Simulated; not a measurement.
# La2S2O2Ag2, BLYP: a self-consistent calculation at fixed positions

Program: an electronic-structure code (development build), plane waves with its own PAW datasets. The cell is strained, with displaced atoms. It was generated, and needn't be a real material.

## Input

Lengths are in Å, energies in eV and positions fractional. Keys for the starting density, mixing and convergence are left out.

```yaml
crystal:
  lattice:
    - [3.969647, -0.023702, -0.055199]
    - [-0.023702, 4.08035, 0.00415]
    - [-0.123007, 0.009249, 9.127968]
  atoms:
    - { symbol: La, position: [0.24298, 0.257087, 0.139338] }
    - { symbol: La, position: [0.764239, 0.787619, 0.868725] }
    - { symbol: S, position: [0.220136, 0.24507, 0.712967] }
    - { symbol: S, position: [0.746261, 0.696852, 0.301743] }
    - { symbol: O, position: [0.765928, 0.270864, 0.005871] }
    - { symbol: O, position: [0.230065, 0.736404, 0.010037] }
    - { symbol: Ag, position: [0.750191, 0.26071, 0.499648] }
    - { symbol: Ag, position: [0.257211, 0.749385, 0.485818] }
kpoints:
  mp_grid: { grid: [5, 5, 2], shift: [0.5, 0.0, 0.5] }
magnetization:
  spin_polarized: false
scf:
  occupations: { method: fermi_dirac, width: 0.0801 }
  lower_state_search: "off"
hamiltonian:
  pseudopotentials: { kind: paw }
  xc: blyp
basis:
  ecutwfc: 420
```

## Result

- Free energy: -30712.1249 eV per cell, -3839.0156 eV per atom (its zero depends on the PAW datasets)
- Energy extrapolated to zero smearing: -30712.1249 eV per cell
- Valence electrons: 84
- k-points at the start of the run: 25
- Spin: not polarised

Electrons near each atom are the smooth valence density's integral over a sphere (radii in Å: La 1.40, S 1.32, O 0.95, Ag 1.40). The spheres may overlap, only waves up to 11 Å⁻¹ are summed, and the values aren't ionic charges.

| Atom | Electrons |
|---|---|
| La 1 | 8.35 |
| La 2 | 8.30 |
| S 3 | 5.31 |
| S 4 | 5.38 |
| O 5 | 5.76 |
| O 6 | 5.76 |
| Ag 7 | 18.07 |
| Ag 8 | 18.06 |

Long-wave Fourier components of the smooth valence density, as its integral over the cell times exp(-iG·r), in electrons:

| h k l | d, Å | Re | Im |
|---|---|---|---|
| 0 0 1 | 9.125 | -14.6 | -2.40 |
| 0 0 2 | 4.563 | 33.0 | 2.51 |
| 0 1 0 | 4.080 | -2.23 | -0.36 |
| 1 0 0 | 3.968 | 1.94 | 0.04 |
| 0 1 1 | 3.727 | 0.98 | 2.35 |
| 0 1 -1 | 3.722 | 1.00 | -2.55 |
| 1 0 -1 | 3.676 | 4.85 | -1.09 |
| 1 0 1 | 3.603 | -0.54 | 0.72 |
| 0 1 2 | 3.044 | -14.2 | 1.33 |
| 0 0 3 | 3.042 | -18.9 | -4.91 |
| 0 1 -2 | 3.039 | 11.6 | -0.02 |
| 1 0 -2 | 3.036 | 9.12 | 1.18 |
| 1 0 2 | 2.954 | -8.62 | 0.60 |
| 1 -1 0 | 2.862 | -21.1 | -0.02 |

This state isn't known to be the ground state.
